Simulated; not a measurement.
# Ag6Ir3, r2SCAN: a self-consistent calculation at fixed positions

Program: an electronic-structure code (development build), plane waves with its own PAW datasets. The cell is a known structure type with other elements put in, at an estimated volume. It was generated, and needn't be a real material.

## Input

Lengths are in Å, energies in eV and positions fractional. Keys for the starting density, mixing and convergence are left out.

```yaml
crystal:
  lattice:
    - [5.754895, 0.0, 0.0]
    - [-2.877447, 4.983885, 0.0]
    - [0.0, 0.0, 5.303436]
  atoms:
    - { symbol: Ag, position: [0.0, 0.3333, 0.25] }
    - { symbol: Ag, position: [0.6667, 0.6667, 0.25] }
    - { symbol: Ag, position: [0.3333, 0.0, 0.25] }
    - { symbol: Ag, position: [0.6667, 0.0, 0.75] }
    - { symbol: Ag, position: [0.3333, 0.3333, 0.75] }
    - { symbol: Ag, position: [0.0, 0.6667, 0.75] }
    - { symbol: Ir, position: [0.0, 0.0, 0.0] }
    - { symbol: Ir, position: [0.3333, 0.6667, 0.0] }
    - { symbol: Ir, position: [0.6667, 0.3333, 0.5] }
kpoints:
  mp_grid: { grid: [4, 4, 4], shift: [0.0, 0.0, 0.0] }
magnetization:
  spin_polarized: false
scf:
  occupations: { method: fermi_dirac, width: 0.045 }
  lower_state_search: "off"
hamiltonian:
  pseudopotentials: { kind: paw }
  xc: r2scan
basis:
  ecutwfc: 500
```

## Result

- Free energy: -81451.6004 eV per cell, -9050.1778 eV per atom (its zero depends on the PAW datasets)
- Energy extrapolated to zero smearing: -81451.5769 eV per cell
- Valence electrons: 165
- k-points at the start of the run: 24
- Spin: not polarised

Electrons near each atom are the smooth valence density's integral over a sphere (radii in Å: Ag 1.40, Ir 1.40). The spheres may overlap, only waves up to 11 Å⁻¹ are summed, and the values aren't ionic charges.

| Atom | Electrons |
|---|---|
| Ag 1 | 18.68 |
| Ag 2 | 18.68 |
| Ag 3 | 18.68 |
| Ag 4 | 18.68 |
| Ag 5 | 18.68 |
| Ag 6 | 18.68 |
| Ir 7 | 16.81 |
| Ir 8 | 16.81 |
| Ir 9 | 16.84 |

Long-wave Fourier components of the smooth valence density, as its integral over the cell times exp(-iG·r), in electrons:

| h k l | d, Å | Re | Im |
|---|---|---|---|
| 0 0 1 | 5.303 | 14.2 | 0.00 |
| 0 1 0 | 4.984 | 0.00 | -0.02 |
| 1 0 0 | 4.984 | 0.00 | 0.02 |
| 1 -1 0 | 4.984 | -0.01 | -0.02 |
| 0 1 1 | 3.632 | 11.7 | 20.3 |
| 0 1 -1 | 3.632 | 11.7 | 20.3 |
| 1 0 1 | 3.632 | 11.7 | -20.3 |
| 1 0 -1 | 3.632 | 11.7 | -20.3 |
| 1 -1 1 | 3.632 | 11.7 | 20.3 |
| 1 -1 -1 | 3.632 | 11.7 | 20.3 |
| 1 1 0 | 2.877 | -7.81 | 0.00 |
| 1 -2 0 | 2.877 | -7.81 | 0.00 |
| 2 -1 0 | 2.877 | -7.81 | 0.00 |
| 0 0 2 | 2.652 | -42.1 | 0.00 |

This state isn't known to be the ground state.
